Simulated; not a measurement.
# Ba5Cd2Sb4O2, PBE: a self-consistent calculation at fixed positions

Program: an electronic-structure code (development build), plane waves with its own PAW datasets. The cell is strained, with displaced atoms. It was generated, and needn't be a real material.

## Input

Lengths are in Å, energies in eV and positions fractional. Keys for the starting density, mixing and convergence are left out.

```yaml
crystal:
  lattice:
    - [-0.047404, 4.931305, 0.112774]
    - [8.723446, -2.548606, -0.244301]
    - [-0.175429, 2.262645, -8.592933]
  atoms:
    - { symbol: Ba, position: [0.030963, 0.341802, 0.304499] }
    - { symbol: Ba, position: [0.958351, 0.64598, 0.697958] }
    - { symbol: Ba, position: [0.304192, 0.940022, 0.33919] }
    - { symbol: Ba, position: [0.702152, 0.050579, 0.642938] }
    - { symbol: Ba, position: [5.0e-06, 0.004342, 6.3e-05] }
    - { symbol: Cd, position: [0.244415, 0.394112, 0.874488] }
    - { symbol: Cd, position: [0.75447, 0.597831, 0.125926] }
    - { symbol: Sb, position: [0.348038, 0.698984, 0.008323] }
    - { symbol: Sb, position: [0.648937, 0.292183, 0.012813] }
    - { symbol: Sb, position: [0.428345, 0.352148, 0.561336] }
    - { symbol: Sb, position: [0.617301, 0.665157, 0.438816] }
    - { symbol: O, position: [0.142236, 0.941872, 0.689052] }
    - { symbol: O, position: [0.861999, 0.06285, 0.316659] }
kpoints:
  mp_grid: { grid: [4, 2, 2], shift: [0.0, 0.0, 0.5] }
magnetization:
  spin_polarized: false
scf:
  occupations: { method: fermi_dirac }
  lower_state_search: "off"
hamiltonian:
  pseudopotentials: { kind: paw }
  xc: pbe
basis:
  ecutwfc: 420
```

## Result

- Free energy: -73340.9738 eV per cell, -5641.6134 eV per atom (its zero depends on the PAW datasets)
- Energy extrapolated to zero smearing: -73340.9473 eV per cell
- Valence electrons: 162
- k-points at the start of the run: 8
- Spin: not polarised

Electrons near each atom are the smooth valence density's integral over a sphere (radii in Å: Ba 1.40, Cd 1.40, Sb 1.40, O 0.95). The spheres may overlap, only waves up to 11 Å⁻¹ are summed, and the values aren't ionic charges.

| Atom | Electrons |
|---|---|
| Ba 1 | 7.46 |
| Ba 2 | 7.42 |
| Ba 3 | 7.39 |
| Ba 4 | 7.39 |
| Ba 5 | 7.39 |
| Cd 6 | 18.82 |
| Cd 7 | 18.85 |
| Sb 8 | 13.23 |
| Sb 9 | 13.23 |
| Sb 10 | 13.21 |
| Sb 11 | 13.22 |
| O 12 | 5.56 |
| O 13 | 5.59 |

Long-wave Fourier components of the smooth valence density, as its integral over the cell times exp(-iG·r), in electrons:

| h k l | d, Å | Re | Im |
|---|---|---|---|
| 0 1 0 | 8.700 | -28.2 | -0.44 |
| 0 0 1 | 8.644 | 17.0 | -2.30 |
| 0 1 1 | 6.142 | -4.72 | -1.52 |
| 0 1 -1 | 6.122 | -28.1 | -1.14 |
| 1 -1 0 | 4.648 | 23.6 | -1.52 |
| 1 0 0 | 4.601 | -11.0 | 3.00 |
| 1 -1 1 | 4.541 | -14.2 | 2.74 |
| 1 0 1 | 4.501 | 30.8 | -3.03 |
| 0 2 0 | 4.350 | -0.24 | 0.06 |
| 0 0 2 | 4.322 | 24.1 | -3.07 |
| 0 2 1 | 3.891 | -26.2 | 0.41 |
| 0 2 -1 | 3.881 | 15.8 | -3.45 |
| 0 1 2 | 3.876 | -4.49 | 1.66 |
| 0 1 -2 | 3.865 | -24.8 | -1.96 |

This state isn't known to be the ground state.
